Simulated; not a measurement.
# P4Ir2Y2, r2SCAN: a self-consistent calculation at fixed positions

Program: an electronic-structure code (development build), plane waves with its own PAW datasets. The cell is a known structure type with other elements put in, then strained and with its atoms displaced. It was generated, and needn't be a real material.

## Input

Lengths are in Å, energies in eV and positions fractional. Keys for the starting density, mixing and convergence are left out.

```yaml
crystal:
  lattice:
    - [4.143766, 0.026845, 0.076168]
    - [2.039228, -5.113635, 0.163114]
    - [-0.122061, 0.164716, -6.836079]
  atoms:
    - { symbol: P, position: [0.376818, 0.299048, 0.940289] }
    - { symbol: P, position: [0.616477, 0.734525, 0.46161] }
    - { symbol: P, position: [0.645843, 0.719702, 0.04392] }
    - { symbol: P, position: [0.348985, 0.277082, 0.559102] }
    - { symbol: Ir, position: [0.788383, 0.400436, 0.743015] }
    - { symbol: Ir, position: [0.198892, 0.585114, 0.255884] }
    - { symbol: "Y", position: [0.080918, 0.846753, 0.764078] }
    - { symbol: "Y", position: [0.937069, 0.138839, 0.241897] }
kpoints:
  mp_grid: { grid: [5, 4, 3], shift: [0.5, 0.0, 0.5] }
magnetization:
  spin_polarized: false
scf:
  occupations: { method: fermi_dirac }
  lower_state_search: "off"
hamiltonian:
  pseudopotentials: { kind: paw }
  xc: r2scan
basis:
  ecutwfc: 500
```

## Result

- Free energy: -34659.2407 eV per cell, -4332.4051 eV per atom (its zero depends on the PAW datasets)
- Energy extrapolated to zero smearing: -34659.1696 eV per cell
- Valence electrons: 76
- k-points at the start of the run: 31
- Spin: not polarised

Electrons near each atom are the smooth valence density's integral over a sphere (radii in Å: P 1.39, Ir 1.40, Y 1.40). The spheres may overlap, only waves up to 11 Å⁻¹ are summed, and the values aren't ionic charges.

| Atom | Electrons |
|---|---|
| P 1 | 4.65 |
| P 2 | 4.51 |
| P 3 | 4.55 |
| P 4 | 4.62 |
| Ir 5 | 16.19 |
| Ir 6 | 16.05 |
| Y 7 | 8.89 |
| Y 8 | 8.83 |

Long-wave Fourier components of the smooth valence density, as its integral over the cell times exp(-iG·r), in electrons:

| h k l | d, Å | Re | Im |
|---|---|---|---|
| 0 0 1 | 6.827 | 0.01 | 0.86 |
| 0 1 0 | 5.122 | -16.3 | -0.44 |
| 0 1 -1 | 4.197 | -5.46 | 0.50 |
| 0 1 1 | 4.004 | 6.96 | 0.24 |
| 1 0 0 | 3.859 | 11.6 | -0.54 |
| 1 1 0 | 3.821 | 12.5 | 0.62 |
| 0 0 2 | 3.413 | -27.0 | 0.18 |
| 1 1 -1 | 3.411 | -13.0 | -1.00 |
| 1 0 -1 | 3.382 | 14.7 | 1.73 |
| 1 0 1 | 3.337 | -13.6 | -1.16 |
| 1 1 1 | 3.263 | 14.2 | 2.28 |
| 0 1 -2 | 2.907 | 11.1 | 0.78 |
| 0 1 2 | 2.779 | 7.08 | 1.08 |
| 1 -1 0 | 2.653 | -7.18 | 0.17 |

This state isn't known to be the ground state.
